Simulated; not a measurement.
# N2F6H6Si2, PBE: a self-consistent calculation at fixed positions

Program: an electronic-structure code (development build), plane waves with its own PAW datasets. The cell is a known structure type with other elements put in, at an estimated volume. It was generated, and needn't be a real material.

## Input

Lengths are in Å, energies in eV and positions fractional. Keys for the starting density, mixing and convergence are left out.

```yaml
crystal:
  lattice:
    - [-5.433129, 0.0, 0.0]
    - [0.0, -5.433129, 0.0]
    - [0.0, 2.716565, 4.921341]
  atoms:
    - { symbol: "N", position: [0.769, 0.34, 0.18] }
    - { symbol: "N", position: [0.231, 0.84, 0.18] }
    - { symbol: F, position: [0.7237, 0.958, 0.416] }
    - { symbol: F, position: [0.2763, 0.458, 0.416] }
    - { symbol: F, position: [0.5, 0.4076, 0.8152] }
    - { symbol: F, position: [0.5, 0.9076, 0.8152] }
    - { symbol: H, position: [0.717293, 0.545503, 0.270156] }
    - { symbol: H, position: [0.282707, 0.724653, 0.270156] }
    - { symbol: H, position: [0.282707, 0.045503, 0.270156] }
    - { symbol: H, position: [0.717293, 0.224653, 0.270156] }
    - { symbol: Si, position: [0.7495, 0.1532, 0.8064] }
    - { symbol: Si, position: [0.2505, 0.6532, 0.8064] }
    - { symbol: H, position: [0.935, 0.367, 0.234] }
    - { symbol: H, position: [0.065, 0.867, 0.234] }
    - { symbol: F, position: [0.0, 0.3878, 0.7756] }
    - { symbol: F, position: [0.0, 0.8878, 0.7756] }
kpoints:
  mp_grid: { grid: [4, 4, 4], shift: [0.0, 0.0, 0.5] }
magnetization:
  spin_polarized: false
scf:
  occupations: { method: gaussian, width: 0.2276 }
  lower_state_search: "off"
hamiltonian:
  pseudopotentials: { kind: paw }
  xc: pbe
total_charge: 1
basis:
  ecutwfc: 420
```

## Result

- Free energy: -6995.1093 eV per cell, -437.1943 eV per atom (its zero depends on the PAW datasets)
- Energy extrapolated to zero smearing: -6995.0969 eV per cell
- Valence electrons: 65
- k-points at the start of the run: 18
- Spin: not polarised

Electrons near each atom are the smooth valence density's integral over a sphere (radii in Å: N 1.02, F 0.96, H 0.66, Si 1.40). The spheres may overlap, only waves up to 11 Å⁻¹ are summed, and the values aren't ionic charges.

| Atom | Electrons |
|---|---|
| N 1 | 5.66 |
| N 2 | 5.66 |
| F 3 | 6.67 |
| F 4 | 6.67 |
| F 5 | 6.72 |
| F 6 | 6.72 |
| H 7 | 0.93 |
| H 8 | 0.93 |
| H 9 | 0.93 |
| H 10 | 0.93 |
| Si 11 | 4.23 |
| Si 12 | 4.23 |
| H 13 | 1.11 |
| H 14 | 1.11 |
| F 15 | 6.72 |
| F 16 | 6.72 |

Long-wave Fourier components of the smooth valence density, as its integral over the cell times exp(-iG·r), in electrons:

| h k l | d, Å | Re | Im |
|---|---|---|---|
| 1 0 0 | 5.433 | -0.34 | 0.00 |
| 0 0 1 | 4.921 | 0.96 | 9.57 |
| 1 0 1 | 3.647 | -0.54 | 0.33 |
| 1 0 -1 | 3.647 | -0.54 | -0.33 |
| 1 1 0 | 3.579 | 6.82 | 7.29 |
| 1 1 -1 | 3.579 | 6.82 | -7.29 |
| 1 -1 0 | 3.579 | -6.82 | 7.29 |
| 1 -1 1 | 3.579 | -6.82 | -7.29 |
| 0 2 -1 | 2.717 | 2.21 | 0.00 |
| 2 0 0 | 2.717 | 2.18 | 0.00 |
| 1 1 1 | 2.495 | 4.98 | -12.7 |
| 1 1 -2 | 2.495 | 4.98 | 12.7 |
| 1 -1 2 | 2.495 | -4.98 | 12.7 |
| 1 -1 -1 | 2.495 | -4.98 | -12.7 |

This state isn't known to be the ground state.
